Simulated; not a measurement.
# I3BrCa2, a composed functional: a self-consistent calculation at fixed positions

Program: an electronic-structure code (development build), plane waves with its own PAW datasets. The cell is a crystal's, with a point defect. It was generated, and needn't be a real material.

## Input

Lengths are in Å, energies in eV and positions fractional. Keys for the starting density, mixing and convergence are left out.

```yaml
crystal:
  lattice:
    - [7.017917, -0.111035, 0.097272]
    - [-0.115875, 7.447566, -0.088552]
    - [0.064149, -0.055959, 4.77228]
  atoms:
    - { symbol: I, position: [0.241484, 0.27124, 0.971702] }
    - { symbol: I, position: [0.728161, 0.6707, 0.916868] }
    - { symbol: I, position: [0.839109, 0.176112, 0.431494] }
    - { symbol: Br, position: [0.230976, 0.797406, 0.516489] }
    - { symbol: Ca, position: [0.042212, 0.006318, 0.023629] }
    - { symbol: Ca, position: [0.541457, 0.51797, 0.490188] }
kpoints:
  mp_grid: { grid: [3, 3, 4], shift: [0.0, 0.5, 0.0] }
magnetization:
  spin_polarized: false
scf:
  occupations: { method: fermi_dirac }
  lower_state_search: "off"
hamiltonian:
  pseudopotentials: { kind: paw }
  xc: { exchange: { pbe: 0.88, b88: 0.12 }, correlation: pbe }
total_charge: -2
basis:
  ecutwfc: 420
```

## Result

- Free energy: -28959.2304 eV per cell, -4826.5384 eV per atom (its zero depends on the PAW datasets)
- Energy extrapolated to zero smearing: -28959.1134 eV per cell
- Valence electrons: 80
- k-points at the start of the run: 19
- Spin: not polarised

Electrons near each atom are the smooth valence density's integral over a sphere (radii in Å: I 1.40, Br 1.40, Ca 1.40). The spheres may overlap, only waves up to 11 Å⁻¹ are summed, and the values aren't ionic charges.

| Atom | Electrons |
|---|---|
| I 1 | 15.34 |
| I 2 | 15.27 |
| I 3 | 15.26 |
| Br 4 | 6.14 |
| Ca 5 | 8.94 |
| Ca 6 | 8.64 |

Long-wave Fourier components of the smooth valence density, as its integral over the cell times exp(-iG·r), in electrons:

| h k l | d, Å | Re | Im |
|---|---|---|---|
| 0 1 0 | 7.443 | -0.65 | -9.11 |
| 1 0 0 | 7.013 | 7.59 | 6.82 |
| 1 -1 0 | 5.185 | 30.2 | 4.62 |
| 1 1 0 | 5.027 | 8.40 | -14.6 |
| 0 0 1 | 4.770 | 7.74 | 2.43 |
| 0 1 -1 | 4.059 | 9.00 | 8.32 |
| 1 0 1 | 3.994 | 6.63 | -14.5 |
| 0 1 1 | 3.975 | -7.76 | -3.87 |
| 1 0 -1 | 3.896 | 5.07 | -6.37 |
| 0 2 0 | 3.722 | -15.4 | -16.3 |
| 1 -1 1 | 3.575 | 35.2 | -1.09 |
| 2 0 0 | 3.507 | -20.1 | -1.34 |
| 1 1 1 | 3.467 | -30.3 | -15.1 |
| 1 1 -1 | 3.454 | -35.0 | 9.17 |

This state isn't known to be the ground state.
